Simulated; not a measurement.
# K2PtCl6Br, a composed functional: a self-consistent calculation at fixed positions

Program: an electronic-structure code (development build), plane waves with its own PAW datasets. The cell is a crystal's, with a point defect. It was generated, and needn't be a real material.

## Input

Lengths are in Å, energies in eV and positions fractional. Keys for the starting density, mixing and convergence are left out.

```yaml
crystal:
  lattice:
    - [0.138902, 5.179671, 5.178131]
    - [5.258519, 0.111571, 5.205462]
    - [5.244179, 5.192662, 0.125911]
  atoms:
    - { symbol: K, position: [0.257553, 0.247823, 0.245812] }
    - { symbol: K, position: [0.746364, 0.736817, 0.745816] }
    - { symbol: Pt, position: [0.993814, 0.009276, 0.011317] }
    - { symbol: Cl, position: [0.748873, 0.252776, 0.236897] }
    - { symbol: Cl, position: [0.233687, 0.766333, 0.227823] }
    - { symbol: Cl, position: [0.235756, 0.746009, 0.762899] }
    - { symbol: Cl, position: [0.75392, 0.243243, 0.765489] }
    - { symbol: Cl, position: [0.22672, 0.240376, 0.763101] }
    - { symbol: Cl, position: [0.778146, 0.754267, 0.230242] }
    - { symbol: Br, position: [0.545332, 0.264995, 0.631991] }
kpoints:
  mp_grid: { grid: [3, 3, 3], shift: [0.5, 0.0, 0.5] }
magnetization:
  spin_polarized: false
scf:
  occupations: { method: fermi_dirac, width: 0.0123 }
  lower_state_search: "off"
hamiltonian:
  pseudopotentials: { kind: paw }
  xc: { exchange: r2scan, correlation: pbesol }
basis:
  ecutwfc: 500
```

## Result

- Free energy: -24967.5185 eV per cell, -2496.7519 eV per atom (its zero depends on the PAW datasets)
- Energy extrapolated to zero smearing: -24967.5160 eV per cell
- Valence electrons: 85
- k-points at the start of the run: 14
- Spin: not polarised

Electrons near each atom are the smooth valence density's integral over a sphere (radii in Å: K 1.40, Pt 1.40, Cl 1.28, Br 1.40). The spheres may overlap, only waves up to 11 Å⁻¹ are summed, and the values aren't ionic charges.

| Atom | Electrons |
|---|---|
| K 1 | 7.77 |
| K 2 | 7.79 |
| Pt 3 | 16.89 |
| Cl 4 | 6.26 |
| Cl 5 | 6.27 |
| Cl 6 | 6.18 |
| Cl 7 | 6.41 |
| Cl 8 | 6.48 |
| Cl 9 | 6.23 |
| Br 10 | 6.58 |

Long-wave Fourier components of the smooth valence density, as its integral over the cell times exp(-iG·r), in electrons:

| h k l | d, Å | Re | Im |
|---|---|---|---|
| 1 1 1 | 6.088 | 14.2 | -3.09 |
| 0 1 0 | 5.915 | 15.5 | -5.90 |
| 0 0 1 | 5.893 | 15.4 | 2.80 |
| 1 0 0 | 5.874 | 12.9 | 2.11 |
| 0 1 1 | 5.179 | 15.8 | 0.30 |
| 1 0 1 | 5.129 | 14.4 | -5.23 |
| 1 1 0 | 5.127 | 14.2 | 4.55 |
| 1 2 1 | 3.698 | 14.1 | 2.10 |
| 1 1 2 | 3.688 | 18.7 | -3.26 |
| 2 1 1 | 3.660 | 19.5 | 0.45 |
| 1 -1 0 | 3.602 | 14.4 | -4.26 |
| 0 1 -1 | 3.592 | 13.0 | 3.54 |
| 1 0 -1 | 3.591 | 18.5 | 2.88 |
| 1 2 2 | 3.170 | 9.22 | -5.20 |

This state isn't known to be the ground state.
